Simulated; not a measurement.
# LaBr2, PBE: a self-consistent calculation at fixed positions

Program: an electronic-structure code (development build), plane waves with its own PAW datasets. The system is an isolated atom, molecule or cluster in a periodic box.

## Input

Lengths are in Å, energies in eV and positions fractional. Keys for the starting density, mixing and convergence are left out.

```yaml
crystal:
  lattice:
    - [11.230713, 0.0, 0.0]
    - [0.0, 14.317636, 0.0]
    - [0.0, 0.0, 11.525079]
  atoms:
    - { symbol: La, position: [0.498699878, 0.4965035, 0.504239247], spin: 2.0 }
    - { symbol: Br, position: [0.398163194, 0.676704158, 0.600411445] }
    - { symbol: Br, position: [0.601836806, 0.323295842, 0.399588555] }
kpoints:
  mp_grid: { grid: [1, 1, 1], shift: [0.0, 0.0, 0.0] }
magnetization:
  spin_polarized: true
scf:
  occupations: { method: cold, width: 0.1017 }
hamiltonian:
  pseudopotentials: { kind: paw }
  xc: pbe
basis:
  ecutwfc: 420
total_charge: 1
```

## Result

- Free energy: -11814.0900 eV per cell, -3938.0300 eV per atom (its zero depends on the PAW datasets)
- Energy extrapolated to zero smearing: -11814.0900 eV per cell
- Valence electrons: 24
- k-points at the start of the run: 1
- Spin: collinear, with every site's spin moment under 0.01 μB

Electrons near each atom are the smooth valence density's integral over a sphere (radii in Å: La 1.40, Br 1.40). The spheres may overlap, only waves up to 11 Å⁻¹ are summed, and the values aren't ionic charges.

| Atom | Electrons |
|---|---|
| La 1 | 8.00 |
| Br 2 | 5.93 |
| Br 3 | 5.94 |

Long-wave Fourier components of the smooth valence density, as its integral over the cell times exp(-iG·r), in electrons:

| h k l | d, Å | Re | Im |
|---|---|---|---|
| 0 1 0 | 14.318 | -15.4 | -0.19 |
| 0 0 1 | 11.525 | -20.0 | 0.24 |
| 1 0 0 | 11.231 | -19.9 | -0.08 |
| 0 1 1 | 8.978 | 6.49 | -0.04 |
| 0 1 -1 | 8.978 | 20.3 | 0.41 |
| 1 1 0 | 8.837 | 20.3 | 0.25 |
| 1 -1 0 | 8.837 | 6.35 | -0.11 |
| 1 0 1 | 8.043 | 21.2 | -0.15 |
| 1 0 -1 | 8.043 | 12.3 | 0.29 |
| 0 2 0 | 7.159 | 0.73 | 0.34 |
| 1 1 1 | 7.013 | -13.8 | -0.03 |
| 1 1 -1 | 7.013 | -20.2 | -0.46 |
| 1 -1 1 | 7.013 | -13.6 | 0.32 |
| 1 -1 -1 | 7.013 | 0.80 | -0.10 |

This state isn't known to be the ground state.
